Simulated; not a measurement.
# Ta6SbAlC4, PBE: a self-consistent calculation at fixed positions

Program: an electronic-structure code (development build), plane waves with its own PAW datasets. The cell is a crystal's, with a point defect. It was generated, and needn't be a real material.

## Input

Lengths are in Å, energies in eV and positions fractional. Keys for the starting density, mixing and convergence are left out.

```yaml
crystal:
  lattice:
    - [3.173093, 0.000644, 0.06367]
    - [-1.585989, 2.767361, -0.097732]
    - [0.394292, -0.471216, 19.036684]
  atoms:
    - { symbol: Ta, position: [0.629019, 0.302712, 0.629664] }
    - { symbol: Ta, position: [0.319182, 0.683392, 0.133055] }
    - { symbol: Ta, position: [0.637833, 0.2659, 0.8685] }
    - { symbol: Ta, position: [0.318505, 0.649906, 0.368797] }
    - { symbol: Ta, position: [0.034384, 0.02379, 0.504808] }
    - { symbol: Ta, position: [0.021671, 0.022777, 0.998354] }
    - { symbol: Sb, position: [0.009219, 0.021505, 0.751242] }
    - { symbol: Al, position: [0.036049, 0.045483, 0.251014] }
    - { symbol: C, position: [0.395454, 0.684758, 0.571762] }
    - { symbol: C, position: [0.731035, 0.396692, 0.062439] }
    - { symbol: C, position: [0.342536, 0.682917, 0.925476] }
    - { symbol: C, position: [0.667456, 0.33707, 0.430991] }
kpoints:
  mp_grid: { grid: [6, 6, 1], shift: [0.0, 0.0, 0.0] }
magnetization:
  spin_polarized: false
scf:
  occupations: { method: fermi_dirac }
  lower_state_search: "off"
hamiltonian:
  pseudopotentials: { kind: paw }
  xc: pbe
basis:
  ecutwfc: 420
```

## Result

- Free energy: -67623.2937 eV per cell, -5635.2745 eV per atom (its zero depends on the PAW datasets)
- Energy extrapolated to zero smearing: -67623.2128 eV per cell
- Valence electrons: 112
- k-points at the start of the run: 20
- Spin: not polarised

Electrons near each atom are the smooth valence density's integral over a sphere (radii in Å: Ta 1.40, Sb 1.40, Al 1.40, C 1.06). The spheres may overlap, only waves up to 11 Å⁻¹ are summed, and the values aren't ionic charges.

| Atom | Electrons |
|---|---|
| Ta 1 | 11.67 |
| Ta 2 | 11.27 |
| Ta 3 | 11.68 |
| Ta 4 | 11.38 |
| Ta 5 | 11.54 |
| Ta 6 | 11.55 |
| Sb 7 | 13.39 |
| Al 8 | 2.13 |
| C 9 | 4.21 |
| C 10 | 4.05 |
| C 11 | 4.13 |
| C 12 | 4.02 |

Long-wave Fourier components of the smooth valence density, as its integral over the cell times exp(-iG·r), in electrons:

| h k l | d, Å | Re | Im |
|---|---|---|---|
| 0 0 1 | 19.008 | -0.08 | 12.5 |
| 0 0 2 | 9.504 | 13.3 | 0.07 |
| 0 0 3 | 6.336 | -0.47 | -8.76 |
| 0 0 4 | 4.752 | -7.85 | -1.30 |
| 0 0 5 | 3.802 | 1.61 | 10.8 |
| 0 0 6 | 3.168 | 1.83 | -1.16 |
| 0 1 0 | 2.765 | 7.25 | -3.57 |
| 0 1 -1 | 2.756 | -12.7 | -10.3 |
| 1 0 0 | 2.753 | 3.06 | -3.61 |
| 1 -1 0 | 2.749 | 2.90 | 0.49 |
| 1 -1 1 | 2.744 | 7.91 | 8.51 |
| 1 0 1 | 2.729 | -9.06 | 5.65 |
| 1 0 -1 | 2.720 | 12.2 | -4.64 |
| 0 1 1 | 2.718 | 14.7 | 11.5 |

This state isn't known to be the ground state.
